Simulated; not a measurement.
# Fe2Se2, r2SCAN: a self-consistent calculation at fixed positions

Program: an electronic-structure code (development build), plane waves with its own PAW datasets. The cell is a known structure type with other elements put in, at an estimated volume. It was generated, and needn't be a real material.

## Input

Lengths are in Å, energies in eV and positions fractional. Keys for the starting density, mixing and convergence are left out.

```yaml
crystal:
  lattice:
    - [2.64909979, 2.64909979, 0.0]
    - [-2.64909979, 2.64909979, 0.0]
    - [0.0, 0.0, 5.29819959]
  atoms:
    - { symbol: Fe, position: [0.0, 0.0, 0.0], spin: 4.0 }
    - { symbol: Fe, position: [0.5, 0.5, 0.5], spin: -4.0 }
    - { symbol: Se, position: [0.0, 0.0, 0.5] }
    - { symbol: Se, position: [0.5, 0.5, 0.0] }
kpoints:
  mp_grid: { grid: [5, 5, 4], shift: [0.0, 0.0, 0.0] }
magnetization:
  spin_polarized: true
scf:
  occupations: { method: fermi_dirac, width: 0.0118 }
hamiltonian:
  pseudopotentials: { kind: paw }
  xc: r2scan
basis:
  ecutwfc: 500
```

## Result

- Free energy: -19928.4902 eV per cell, -4982.1225 eV per atom (its zero depends on the PAW datasets)
- Energy extrapolated to zero smearing: -19928.4901 eV per cell
- Valence electrons: 64
- k-points at the start of the run: 51 (the crystal's symmetry wasn't imposed)
- Spin: collinear
- Total spin moment of the cell: about 0.0 μB

Electrons near each atom are the smooth valence density's integral over a sphere (radii in Å: Fe 1.40, Se 1.40). The spheres may overlap, only waves up to 11 Å⁻¹ are summed, and the values aren't ionic charges. The spin moments are the program's own, from other spheres that don't overlap.

| Atom | Electrons | Spin moment, μB |
|---|---|---|
| Fe 1 | 15.11 | 3.41 |
| Fe 2 | 15.11 | -3.41 |
| Se 3 | 15.25 | -0.06 |
| Se 4 | 15.25 | 0.06 |

Long-wave Fourier components of the smooth valence density, as the integral over the cell of the density times exp(-iG·r), in electrons:

| h k l | d, Å | Re | Im |
|---|---|---|---|
| 0 1 1 | 3.059 | 0.84 | 0.00 |
| 0 1 -1 | 3.059 | 0.84 | 0.00 |
| 1 0 1 | 3.059 | 0.71 | 0.00 |
| 1 0 -1 | 3.059 | 0.71 | 0.00 |
| 0 0 2 | 2.649 | 40.9 | 0.00 |
| 1 1 0 | 2.649 | 41.0 | 0.00 |
| 1 -1 0 | 2.649 | 41.0 | 0.00 |
| 1 1 2 | 1.873 | 30.3 | 0.00 |
| 1 1 -2 | 1.873 | 30.3 | 0.00 |
| 1 -1 2 | 1.873 | 30.3 | 0.00 |
| 1 -1 -2 | 1.873 | 30.3 | 0.00 |
| 0 2 0 | 1.873 | 30.7 | 0.00 |
| 2 0 0 | 1.873 | 30.1 | 0.00 |
| 0 1 3 | 1.597 | 0.96 | 0.00 |

This state isn't known to be the ground state.
